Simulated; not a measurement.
# Pt, r2SCAN: a self-consistent calculation at fixed positions

Program: an electronic-structure code (development build), plane waves with its own PAW datasets. The cell is a known structure type with other elements put in, then strained and with its atoms displaced. It was generated, and needn't be a real material.

## Input

Lengths are in Å, energies in eV and positions fractional. Keys for the starting density, mixing and convergence are left out.

```yaml
crystal:
  lattice:
    - [-0.03204, 1.969046, 1.974499]
    - [1.934055, 0.00422, 1.93824]
    - [1.888939, 1.88767, 0.049336]
  atoms:
    - { symbol: Pt, position: [0.847584, 0.178922, 0.873362] }
kpoints:
  mp_grid: { grid: [8, 8, 8], shift: [0.0, 0.5, 0.5] }
magnetization:
  spin_polarized: false
scf:
  occupations: { method: fermi_dirac }
  lower_state_search: "off"
hamiltonian:
  pseudopotentials: { kind: paw }
  xc: r2scan
basis:
  ecutwfc: 500
```

## Result

- Free energy: -12536.7424 eV per cell, -12536.7424 eV per atom (its zero depends on the PAW datasets)
- Energy extrapolated to zero smearing: -12536.7210 eV per cell
- Valence electrons: 18
- k-points at the start of the run: 256
- Spin: not polarised

Electrons near each atom are the smooth valence density's integral over a sphere (radii in Å: Pt 1.40). The spheres may overlap, only waves up to 11 Å⁻¹ are summed, and the values aren't ionic charges.

| Atom | Electrons |
|---|---|
| Pt 1 | 17.26 |

Long-wave Fourier components of the smooth valence density, as its integral over the cell times exp(-iG·r), in electrons:

| h k l | d, Å | Re | Im |
|---|---|---|---|
| 1 0 0 | 2.284 | 4.53 | 6.44 |
| 1 1 1 | 2.234 | 6.17 | 4.49 |
| 0 1 0 | 2.228 | 3.28 | -6.85 |
| 0 0 1 | 2.159 | 5.07 | 5.18 |
| 1 1 0 | 1.930 | 5.90 | -0.99 |
| 0 1 1 | 1.926 | 5.67 | -1.93 |
| 1 0 1 | 1.924 | -1.08 | 5.84 |
| 2 1 1 | 1.394 | -0.04 | 2.66 |
| 1 -1 0 | 1.389 | -1.29 | 2.29 |
| 1 2 1 | 1.369 | 2.21 | -1.19 |
| 1 0 -1 | 1.358 | 2.40 | 0.39 |
| 1 1 2 | 1.335 | 0.33 | 2.27 |
| 0 1 -1 | 1.333 | -0.79 | -2.16 |
| 2 0 1 | 1.187 | -1.27 | 0.58 |

This state isn't known to be the ground state.
